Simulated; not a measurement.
# TaCuF2, ωPBEh: a self-consistent calculation at fixed positions

Program: an electronic-structure code (development build), plane waves with its own PAW datasets. The cell is a known structure type with other elements put in, then strained and with its atoms displaced. It was generated, and needn't be a real material.

## Input

Lengths are in Å, energies in eV and positions fractional. Keys for the starting density, mixing and convergence are left out.

```yaml
crystal:
  lattice:
    - [3.188222, -0.052599, -0.012474]
    - [-1.639664, 2.674469, 0.11754]
    - [0.007247, -1.527224, 5.729755]
  atoms:
    - { symbol: Ta, position: [0.479226, 0.993078, 0.461132], spin: 0.0 }
    - { symbol: Cu, position: [0.927572, 0.977408, 0.029849], spin: 1.0 }
    - { symbol: F, position: [0.095318, 0.19718, 0.320734], spin: 0.0 }
    - { symbol: F, position: [0.803711, 0.757613, 0.607027], spin: 0.0 }
kpoints:
  mp_grid: { grid: [4, 4, 2], shift: [0, 0, 0] }
magnetization:
  spin_polarized: true
scf:
  occupations: { method: fermi_dirac }
hamiltonian:
  pseudopotentials: { kind: paw }
  xc: wpbeh
basis:
  ecutwfc: 420
```

## Result

The hybrid ran on the mesh above. Its free energy and density were then corrected to a 7×7×3 mesh, by adding the change that a PBE run showed between the two meshes.

- Free energy: -18157.8685 eV per cell, -4539.4671 eV per atom (its zero depends on the PAW datasets)
- Valence electrons: 46
- k-points at the start of the run: 20
- Spin: collinear, with every site's spin moment under 0.01 μB

Electrons near each atom are the smooth valence density's integral over a sphere (radii in Å: Ta 1.40, Cu 1.40, F 0.96). The spheres may overlap, only waves up to 11 Å⁻¹ are summed, and the values aren't ionic charges.

| Atom | Electrons |
|---|---|
| Ta 1 | 12.31 |
| Cu 2 | 19.05 |
| F 3 | 7.13 |
| F 4 | 6.98 |

Long-wave Fourier components of the smooth valence density, as its integral over the cell times exp(-iG·r), in electrons:

| h k l | d, Å | Re | Im |
|---|---|---|---|
| 0 0 1 | 5.789 | -0.66 | -7.60 |
| 0 0 2 | 2.894 | 16.9 | -3.36 |
| 1 -1 0 | 2.756 | 16.3 | 5.40 |
| 1 0 0 | 2.673 | 12.5 | 7.27 |
| 1 -1 1 | 2.602 | 16.9 | 2.78 |
| 0 1 0 | 2.586 | 20.7 | 2.47 |
| 0 1 -1 | 2.579 | 13.9 | 4.96 |
| 1 0 -1 | 2.542 | 18.3 | 7.62 |
| 1 -1 -1 | 2.388 | 7.77 | 5.85 |
| 1 0 1 | 2.325 | 8.75 | 0.33 |
| 0 1 1 | 2.191 | 1.05 | -4.55 |
| 0 1 -2 | 2.177 | 6.07 | 6.91 |
| 1 -1 2 | 2.116 | 4.33 | -6.06 |
| 1 0 -2 | 2.089 | -3.10 | 11.1 |

This state isn't known to be the ground state.
